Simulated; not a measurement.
# S2PtRb2, a composed functional: a self-consistent calculation at fixed positions

Program: an electronic-structure code (development build), plane waves with its own PAW datasets. The cell matches entry 1534324 of the Crystallography Open Database, at 1.045 times its volume per atom.

## Input

Lengths are in Å, energies in eV and positions fractional. Keys for the starting density, mixing and convergence are left out.

```yaml
crystal:
  lattice:
    - [0.0, 0.0, 3.693964]
    - [5.008162, -3.719334, 1.846982]
    - [5.008162, 3.719334, -1.846982]
  atoms:
    - { symbol: S, position: [0.705, 0.795, 0.205] }
    - { symbol: S, position: [0.295, 0.205, 0.795] }
    - { symbol: Pt, position: [0.0, 0.0, 0.0] }
    - { symbol: Rb, position: [0.5, 0.685, 0.685] }
    - { symbol: Rb, position: [0.5, 0.315, 0.315] }
kpoints:
  mp_grid: { grid: [5, 3, 3], shift: [0.5, 0.5, 0.5] }
magnetization:
  spin_polarized: false
scf:
  occupations: { method: methfessel_paxton, width: 0.0329 }
  lower_state_search: "off"
hamiltonian:
  pseudopotentials: { kind: paw }
  xc:
    exchange: { pbe: { weight: 1.0, kappa: 1.022, mu: 0.2081 } }
    correlation: pbesol
basis:
  ecutwfc: 420
```

## Result

- Free energy: -20879.0245 eV per cell, -4175.8049 eV per atom (its zero depends on the PAW datasets)
- Energy extrapolated to zero smearing: -20879.0245 eV per cell
- Valence electrons: 48
- k-points at the start of the run: 16
- Spin: not polarised

Electrons near each atom are the smooth valence density's integral over a sphere (radii in Å: S 1.32, Pt 1.40, Rb 1.40). The spheres may overlap, only waves up to 11 Å⁻¹ are summed, and the values aren't ionic charges.

| Atom | Electrons |
|---|---|
| S 1 | 5.41 |
| S 2 | 5.41 |
| Pt 3 | 17.09 |
| Rb 4 | 7.47 |
| Rb 5 | 7.47 |

Long-wave Fourier components of the smooth valence density, as its integral over the cell times exp(-iG·r), in electrons:

| h k l | d, Å | Re | Im |
|---|---|---|---|
| 0 1 0 | 5.972 | 12.9 | 0.00 |
| 0 0 1 | 5.972 | 12.9 | 0.00 |
| 0 1 1 | 5.008 | 15.1 | 0.00 |
| 0 1 -1 | 3.719 | 17.2 | 0.00 |
| 1 0 -1 | 3.466 | 9.47 | 0.00 |
| 1 1 0 | 3.466 | 9.47 | 0.00 |
| 1 0 0 | 3.308 | 0.84 | 0.00 |
| 1 1 -1 | 3.308 | 0.84 | 0.00 |
| 0 1 2 | 3.046 | 20.2 | 0.00 |
| 0 2 1 | 3.046 | 20.2 | 0.00 |
| 0 2 0 | 2.986 | 0.66 | 0.00 |
| 0 0 2 | 2.986 | 0.66 | 0.00 |
| 1 0 -2 | 2.760 | 13.9 | 0.00 |
| 1 1 1 | 2.760 | 13.9 | 0.00 |

This state isn't known to be the ground state.
